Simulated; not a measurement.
# BCH3, r2SCAN: a self-consistent calculation at fixed positions

Program: an electronic-structure code (development build), plane waves with its own PAW datasets. The system is an isolated atom, molecule or cluster in a periodic box.

## Input

Lengths are in Å, energies in eV and positions fractional. Keys for the starting density, mixing and convergence are left out.

```yaml
crystal:
  lattice:
    - [11.176431, 0.0, 0.0]
    - [0.0, 13.190831, 0.0]
    - [0.0, 0.0, 13.278937]
  atoms:
    - { symbol: B, position: [0.481709447, 0.464152795, 0.456484261] }
    - { symbol: C, position: [0.508449739, 0.531728791, 0.526944006] }
    - { symbol: H, position: [0.465097141, 0.394071162, 0.391456509] }
    - { symbol: H, position: [0.534902859, 0.605928838, 0.496937977] }
    - { symbol: H, position: [0.481917904, 0.520383655, 0.608543491] }
kpoints:
  mp_grid: { grid: [1, 1, 1], shift: [0.0, 0.0, 0.0] }
magnetization:
  spin_polarized: false
scf:
  occupations: { method: fermi_dirac }
  lower_state_search: "off"
hamiltonian:
  pseudopotentials: { kind: paw }
  xc: r2scan
basis:
  ecutwfc: 500
```

## Result

- Free energy: -453.7128 eV per cell, -90.7426 eV per atom (its zero depends on the PAW datasets)
- Energy extrapolated to zero smearing: -453.7128 eV per cell
- Valence electrons: 10
- k-points at the start of the run: 1
- Spin: not polarised

Electrons near each atom are the smooth valence density's integral over a sphere (radii in Å: B 1.15, C 1.06, H 0.66). The spheres may overlap, only waves up to 11 Å⁻¹ are summed, and the values aren't ionic charges.

| Atom | Electrons |
|---|---|
| B 1 | 3.30 |
| C 2 | 4.49 |
| H 3 | 0.71 |
| H 4 | 0.83 |
| H 5 | 0.78 |

Long-wave Fourier components of the smooth valence density, as its integral over the cell times exp(-iG·r), in electrons:

| h k l | d, Å | Re | Im |
|---|---|---|---|
| 0 0 1 | 13.279 | -9.14 | -0.10 |
| 0 1 0 | 13.191 | -9.14 | 0.28 |
| 1 0 0 | 11.176 | -9.43 | -0.20 |
| 0 1 1 | 9.358 | 7.64 | -0.43 |
| 0 1 -1 | 9.358 | 9.10 | -0.35 |
| 1 0 1 | 8.551 | 8.42 | 0.19 |
| 1 0 -1 | 8.551 | 8.83 | 0.05 |
| 1 1 0 | 8.527 | 8.34 | -0.09 |
| 1 -1 0 | 8.527 | 8.92 | 0.46 |
| 1 1 1 | 7.175 | -6.78 | 0.43 |
| 1 1 -1 | 7.175 | -8.52 | 0.12 |
| 1 -1 1 | 7.175 | -8.68 | -0.53 |
| 1 -1 -1 | 7.175 | -7.64 | -0.47 |
| 0 0 2 | 6.639 | 6.95 | 0.08 |

This state isn't known to be the ground state.
